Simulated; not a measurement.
# F2SEr2, r2SCAN: a self-consistent calculation at fixed positions

Program: an electronic-structure code (development build), plane waves with its own PAW datasets. The cell is a crystal's, with a point defect. It was generated, and needn't be a real material.

## Input

Lengths are in Å, energies in eV and positions fractional. Keys for the starting density, mixing and convergence are left out.

```yaml
crystal:
  lattice:
    - [3.747216, -0.088565, -0.0895]
    - [-0.088565, 3.728038, -0.052102]
    - [-0.162783, -0.094763, 7.387906]
  atoms:
    - { symbol: F, position: [0.745585, 0.277273, 0.025454] }
    - { symbol: F, position: [0.224474, 0.709318, 0.990628] }
    - { symbol: S, position: [0.298306, 0.201747, 0.647786] }
    - { symbol: Er, position: [0.254774, 0.221525, 0.224926] }
    - { symbol: Er, position: [0.737703, 0.76944, 0.810794] }
kpoints:
  mp_grid: { grid: [5, 5, 3], shift: [0.5, 0.0, 0.5] }
magnetization:
  spin_polarized: false
scf:
  occupations: { method: fermi_dirac }
  lower_state_search: standard
hamiltonian:
  pseudopotentials: { kind: paw }
  xc: r2scan
basis:
  ecutwfc: 500
```

## Result

- Free energy: -26727.8692 eV per cell, -5345.5738 eV per atom (its zero depends on the PAW datasets)
- Energy extrapolated to zero smearing: -26727.4834 eV per cell
- Valence electrons: 64
- k-points at the start of the run: 38
- Spin: not polarised

Electrons near each atom are the smooth valence density's integral over a sphere (radii in Å: F 0.96, S 1.32, Er 1.40). The spheres may overlap, only waves up to 11 Å⁻¹ are summed, and the values aren't ionic charges.

| Atom | Electrons |
|---|---|
| F 1 | 6.76 |
| F 2 | 6.77 |
| S 3 | 5.39 |
| Er 4 | 19.89 |
| Er 5 | 19.96 |

Long-wave Fourier components of the smooth valence density, as its integral over the cell times exp(-iG·r), in electrons:

| h k l | d, Å | Re | Im |
|---|---|---|---|
| 0 0 1 | 7.380 | 20.8 | 2.53 |
| 1 0 0 | 3.741 | -2.10 | -3.57 |
| 0 1 0 | 3.724 | 3.47 | -3.51 |
| 0 0 2 | 3.690 | -16.6 | 1.53 |
| 1 0 -1 | 3.402 | 27.0 | 6.64 |
| 0 1 -1 | 3.363 | 26.3 | 5.28 |
| 0 1 1 | 3.287 | -29.8 | 4.94 |
| 1 0 1 | 3.275 | -24.9 | 3.74 |
| 1 -1 0 | 2.705 | 18.2 | -1.94 |
| 1 0 -2 | 2.691 | 15.3 | 3.43 |
| 0 1 -2 | 2.659 | 11.7 | 3.80 |
| 0 1 2 | 2.584 | -22.6 | 3.57 |
| 1 1 0 | 2.578 | -18.5 | -0.04 |
| 1 0 2 | 2.567 | -10.7 | 3.58 |

This state isn't known to be the ground state.
